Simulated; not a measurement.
# RuF3, LDA +U with spin-orbit coupling: a self-consistent calculation at fixed positions

Program: an electronic-structure code (development build), plane waves with its own PAW datasets. The cell is a known structure type with other elements put in, at an estimated volume. It was generated, and needn't be a real material.

## Input

Lengths are in Å, energies in eV and positions fractional. Keys for the starting density, mixing and convergence are left out.

```yaml
crystal:
  lattice:
    - [3.97743714, 0.0, 0.0]
    - [0.0, 3.97743714, 0.0]
    - [0.0, 0.0, 3.97743714]
  atoms:
    - { symbol: Ru, position: [0.0, 0.0, 0.0] }
    - { symbol: F, position: [0.5, 0.0, 0.0] }
    - { symbol: F, position: [0.0, 0.5, 0.0] }
    - { symbol: F, position: [0.0, 0.0, 0.5] }
kpoints:
  mp_grid: { grid: [5, 5, 5], shift: [0.0, 0.0, 0.0] }
magnetization:
  noncollinear: true
  spin_orbit: true
scf:
  occupations: { method: fermi_dirac }
hamiltonian:
  pseudopotentials: { kind: paw_fr }
  xc: lda
  hubbard:
    projectors: all-electron-ortho-atomic
    sites: [{ species: Ru, l: d, u_eff: 2.79 }]
basis:
  ecutwfc: 420
```

## Result

- Free energy: -8136.3217 eV per cell, -2034.0804 eV per atom (its zero depends on the PAW datasets)
- Energy extrapolated to zero smearing: -8136.2825 eV per cell
- Valence electrons: 37
- k-points at the start of the run: 10
- Spin: spinor wavefunctions, with every site's spin moment under 0.01 μB

Electrons near each atom are the smooth valence density's integral over a sphere (radii in Å: Ru 1.40, F 0.96). The spheres may overlap, only waves up to 11 Å⁻¹ are summed, and the values aren't ionic charges.

| Atom | Electrons |
|---|---|
| Ru 1 | 15.35 |
| F 2 | 6.71 |
| F 3 | 6.71 |
| F 4 | 6.71 |

Eigenvalues of the Hubbard occupation matrices (spin and orbital together):

- Ru 1 4d: 0.25 0.25 0.25 0.25 0.71 0.71 0.96 0.96 0.96 0.96

Long-wave Fourier components of the smooth valence density, as its integral over the cell times exp(-iG·r), in electrons:

| h k l | d, Å | Re | Im |
|---|---|---|---|
| 0 0 1 | 3.977 | 17.5 | 0.00 |
| 0 1 0 | 3.977 | 17.5 | 0.00 |
| 1 0 0 | 3.977 | 17.5 | 0.00 |
| 0 1 1 | 2.812 | 3.67 | 0.00 |
| 0 1 -1 | 2.812 | 3.67 | 0.00 |
| 1 0 1 | 2.812 | 3.67 | 0.00 |
| 1 0 -1 | 2.812 | 3.67 | 0.00 |
| 1 1 0 | 2.812 | 3.67 | 0.00 |
| 1 -1 0 | 2.812 | 3.67 | 0.00 |
| 1 1 1 | 2.296 | -6.37 | 0.00 |
| 1 1 -1 | 2.296 | -6.37 | 0.00 |
| 1 -1 1 | 2.296 | -6.37 | 0.00 |
| 1 -1 -1 | 2.296 | -6.37 | 0.00 |
| 0 0 2 | 1.989 | 17.5 | 0.00 |

A later search on this cell and these settings reached a lower state, so the state above isn't the ground state.
